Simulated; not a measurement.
# Cd8Cl16, r2SCAN: a self-consistent calculation at fixed positions

Program: an electronic-structure code (development build), plane waves with its own PAW datasets. The cell is strained, with displaced atoms. It was generated, and needn't be a real material.

## Input

Lengths are in Å, energies in eV and positions fractional. Keys for the starting density, mixing and convergence are left out.

```yaml
crystal:
  lattice:
    - [2.373341, -7.24886, -0.018283]
    - [6.211349, 3.993948, -6.499402]
    - [3.812362, 3.251679, 6.491314]
  atoms:
    - { symbol: Cd, position: [0.007878, 0.042886, 0.012745] }
    - { symbol: Cd, position: [0.492105, 0.504424, 0.508406] }
    - { symbol: Cd, position: [0.292535, 0.775452, 0.280562] }
    - { symbol: Cd, position: [0.771143, 0.22505, 0.715131] }
    - { symbol: Cd, position: [0.55476, 0.009739, 0.016526] }
    - { symbol: Cd, position: [0.009319, 0.527249, 0.517066] }
    - { symbol: Cd, position: [0.757392, 0.731288, 0.248315] }
    - { symbol: Cd, position: [0.230639, 0.254347, 0.772496] }
    - { symbol: Cl, position: [0.425429, 0.563567, 0.186398] }
    - { symbol: Cl, position: [0.998591, 0.093057, 0.712625] }
    - { symbol: Cl, position: [0.690004, 0.310994, 0.426271] }
    - { symbol: Cl, position: [0.222617, 0.819394, 0.939649] }
    - { symbol: Cl, position: [0.901006, 0.534759, 0.191665] }
    - { symbol: Cl, position: [0.426046, 0.04614, 0.688339] }
    - { symbol: Cl, position: [0.17625, 0.299598, 0.42345] }
    - { symbol: Cl, position: [0.732494, 0.82226, 0.970525] }
    - { symbol: Cl, position: [0.316252, 0.208241, 0.051011] }
    - { symbol: Cl, position: [0.807478, 0.649034, 0.547052] }
    - { symbol: Cl, position: [0.578759, 0.93799, 0.320846] }
    - { symbol: Cl, position: [0.069778, 0.431232, 0.829841] }
    - { symbol: Cl, position: [0.784295, 0.16284, 0.055192] }
    - { symbol: Cl, position: [0.310804, 0.709587, 0.603721] }
    - { symbol: Cl, position: [0.076681, 0.924557, 0.333766] }
    - { symbol: Cl, position: [0.579393, 0.461374, 0.843181] }
kpoints:
  mp_grid: { grid: [3, 2, 3], shift: [0.5, 0.5, 0.5] }
magnetization:
  spin_polarized: false
scf:
  occupations: { method: fermi_dirac }
  lower_state_search: "off"
hamiltonian:
  pseudopotentials: { kind: paw }
  xc: r2scan
basis:
  ecutwfc: 500
```

## Result

- Free energy: -83507.4940 eV per cell, -3479.4789 eV per atom (its zero depends on the PAW datasets)
- Energy extrapolated to zero smearing: -83507.4940 eV per cell
- Valence electrons: 272
- k-points at the start of the run: 9
- Spin: not polarised

Electrons near each atom are the smooth valence density's integral over a sphere (radii in Å: Cd 1.40, Cl 1.28). The spheres may overlap, only waves up to 11 Å⁻¹ are summed, and the values aren't ionic charges.

| Atom | Electrons |
|---|---|
| Cd 1 | 18.68 |
| Cd 2 | 18.50 |
| Cd 3 | 18.62 |
| Cd 4 | 18.59 |
| Cd 5 | 19.02 |
| Cd 6 | 18.80 |
| Cd 7 | 18.65 |
| Cd 8 | 19.10 |
| Cl 9 | 6.21 |
| Cl 10 | 6.58 |
| Cl 11 | 6.22 |
| Cl 12 | 6.18 |
| Cl 13 | 6.25 |
| Cl 14 | 6.19 |
| Cl 15 | 6.17 |
| Cl 16 | 6.29 |
| Cl 17 | 6.32 |
| Cl 18 | 6.45 |
| Cl 19 | 6.29 |
| Cl 20 | 6.27 |
| Cl 21 | 6.61 |
| Cl 22 | 6.20 |
| Cl 23 | 6.23 |
| Cl 24 | 6.16 |

Long-wave Fourier components of the smooth valence density, as the integral over the cell of the density times exp(-iG·r), in electrons:

| h k l | d, Å | Re | Im |
|---|---|---|---|
| 0 1 0 | 9.595 | 2.32 | -3.70 |
| 0 0 1 | 7.917 | -1.53 | -1.54 |
| 1 0 0 | 7.250 | 1.54 | 2.92 |
| 0 1 -1 | 6.494 | -0.45 | -8.58 |
| 1 -1 0 | 6.476 | 0.23 | 13.2 |
| 1 0 -1 | 6.178 | -8.27 | -5.32 |
| 0 1 1 | 5.782 | 134 | -14.7 |
| 1 -1 -1 | 5.414 | 19.3 | 12.6 |
| 1 1 0 | 5.276 | -0.99 | -10.6 |
| 1 1 -1 | 5.000 | -5.93 | 0.54 |
| 0 2 0 | 4.798 | 0.71 | -19.1 |
| 1 0 1 | 4.780 | 7.57 | 14.9 |
| 1 -1 1 | 4.689 | 4.68 | 9.82 |
| 1 -2 0 | 4.455 | -21.2 | 20.5 |

This state isn't known to be the ground state.
